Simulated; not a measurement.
# Hg2Cs4Se4, PBE: a self-consistent calculation at fixed positions

Program: an electronic-structure code (development build), plane waves with its own PAW datasets. The cell is strained, with displaced atoms. It was generated, and needn't be a real material.

## Input

Lengths are in Å, energies in eV and positions fractional. Keys for the starting density, mixing and convergence are left out.

```yaml
crystal:
  lattice:
    - [8.272653, 0.010128, 0.023675]
    - [0.012782, 10.30177, 0.021872]
    - [0.013627, 0.009975, 4.706468]
  atoms:
    - { symbol: Hg, position: [0.499718, 0.477294, 0.060468] }
    - { symbol: Hg, position: [0.993266, 0.980913, 0.996426] }
    - { symbol: Cs, position: [0.403904, 0.839425, 0.573623] }
    - { symbol: Cs, position: [0.612971, 0.166725, 0.496037] }
    - { symbol: Cs, position: [0.870369, 0.698693, 0.398188] }
    - { symbol: Cs, position: [0.097397, 0.329284, 0.524143] }
    - { symbol: Se, position: [0.233714, 0.585251, 0.068773] }
    - { symbol: Se, position: [0.795977, 0.429617, 0.961907] }
    - { symbol: Se, position: [0.700603, 0.92469, 0.040975] }
    - { symbol: Se, position: [0.276591, 0.098225, 0.988071] }
kpoints:
  mp_grid: { grid: [2, 2, 4], shift: [0.5, 0.0, 0.5] }
magnetization:
  spin_polarized: false
scf:
  occupations: { method: fermi_dirac }
  lower_state_search: "off"
hamiltonian:
  pseudopotentials: { kind: paw }
  xc: pbe
basis:
  ecutwfc: 420
```

## Result

- Free energy: -72194.2737 eV per cell, -7219.4274 eV per atom (its zero depends on the PAW datasets)
- Energy extrapolated to zero smearing: -72194.2731 eV per cell
- Valence electrons: 140
- k-points at the start of the run: 8
- Spin: not polarised

Electrons near each atom are the smooth valence density's integral over a sphere (radii in Å: Hg 1.40, Cs 1.40, Se 1.40). The spheres may overlap, only waves up to 11 Å⁻¹ are summed, and the values aren't ionic charges.

| Atom | Electrons |
|---|---|
| Hg 1 | 18.62 |
| Hg 2 | 18.57 |
| Cs 3 | 6.69 |
| Cs 4 | 6.70 |
| Cs 5 | 6.70 |
| Cs 6 | 6.70 |
| Se 7 | 14.99 |
| Se 8 | 14.96 |
| Se 9 | 15.03 |
| Se 10 | 14.91 |

Long-wave Fourier components of the smooth valence density, as its integral over the cell times exp(-iG·r), in electrons:

| h k l | d, Å | Re | Im |
|---|---|---|---|
| 0 1 0 | 10.302 | 0.98 | -0.68 |
| 1 0 0 | 8.273 | -1.90 | 1.44 |
| 1 1 0 | 6.458 | 12.0 | 3.90 |
| 1 -1 0 | 6.442 | 16.7 | -0.51 |
| 0 2 0 | 5.151 | 47.3 | 7.00 |
| 0 0 1 | 4.706 | 63.2 | -10.7 |
| 1 2 0 | 4.377 | -35.3 | 4.43 |
| 1 -2 0 | 4.368 | 32.8 | 2.78 |
| 0 1 1 | 4.288 | 6.98 | 7.28 |
| 0 1 -1 | 4.274 | -6.76 | -7.81 |
| 2 0 0 | 4.136 | -12.5 | 2.52 |
| 1 0 1 | 4.101 | 0.08 | 3.53 |
| 1 0 -1 | 4.081 | 1.02 | -4.60 |
| 2 1 0 | 3.842 | -3.86 | -6.10 |

This state isn't known to be the ground state.
